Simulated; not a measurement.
# CoMn, PBE: a self-consistent calculation at fixed positions

Program: an electronic-structure code (development build), plane waves with its own PAW datasets. The cell is a known structure type with other elements put in, at an estimated volume, with no exact symmetry. It was generated, and needn't be a real material.

## Input

Lengths are in Å, energies in eV and positions fractional. Keys for the starting density, mixing and convergence are left out.

```yaml
crystal:
  lattice:
    - [3.74138292, 1.78040407, 1.87011228]
    - [1.96709345, 3.62338007, 1.88382942]
    - [1.97268351, 1.80084133, 3.73430589]
  atoms:
    - { symbol: Co, position: [0.004074838, 0.987326343, 0.007557312], spin: 2.01, spin_axis: [0.0, 0.0, 1.0] }
    - { symbol: Mn, position: [0.505717417, 0.506841246, 0.495334142], spin: 3.01, spin_axis: [0.98286, 0.0, -0.18434] }
kpoints:
  mp_grid: { grid: [8, 8, 8], shift: [0.0, 0.0, 0.0] }
magnetization:
  noncollinear: true
  spin_orbit: false
scf:
  occupations: { method: fermi_dirac }
hamiltonian:
  pseudopotentials: { kind: paw }
  xc: pbe
basis:
  ecutwfc: 420
```

## Result

The moments were held by a constraint that the input above leaves out: spin_locking {"lock_directions": true}.

- Free energy: -9024.5306 eV per cell, -4512.2653 eV per atom (its zero depends on the PAW datasets)
- Energy extrapolated to zero smearing: -9024.4694 eV per cell
- Valence electrons: 32
- k-points at the start of the run: 260
- Spin: spinor wavefunctions
- Total spin moment of the cell: about (1.6, 0.0, 0.9) μB

Electrons near each atom are the smooth valence density's integral over a sphere (radii in Å: Co 1.39, Mn 1.40). The spheres may overlap, only waves up to 11 Å⁻¹ are summed, and the values aren't ionic charges. The spin moments are the program's own, under a smooth weight round each atom that overlaps its neighbours', so an atom can show some of a neighbour's spin and they needn't add up to the total.

| Atom | Electrons | Spin moment (x, y, z), μB |
|---|---|---|
| Co 1 | 16.74 | 0.03, 0.00, 1.21 |
| Mn 2 | 14.72 | 1.54, 0.00, -0.28 |

Long-wave Fourier components of the smooth valence density, as its integral over the cell times exp(-iG·r), in electrons:

| h k l | d, Å | Re | Im |
|---|---|---|---|
| 1 1 1 | 4.306 | 2.16 | 0.71 |
| 0 0 1 | 2.219 | 2.13 | -0.73 |
| 0 1 0 | 2.195 | 2.11 | 1.17 |
| 1 0 0 | 2.177 | 2.14 | 0.03 |
| 2 2 2 | 2.153 | 18.1 | -0.66 |
| 1 0 1 | 2.123 | 17.8 | -0.78 |
| 1 1 0 | 2.105 | 17.7 | -0.08 |
| 0 1 1 | 2.095 | 17.6 | 0.21 |
| 1 1 2 | 1.862 | 15.8 | -0.50 |
| 1 2 1 | 1.823 | 15.4 | 0.13 |
| 2 1 1 | 1.820 | 15.4 | -0.74 |
| 2 1 2 | 1.705 | 1.96 | -0.18 |
| 1 2 2 | 1.684 | 1.96 | 0.70 |
| 2 2 1 | 1.676 | 1.98 | 1.26 |
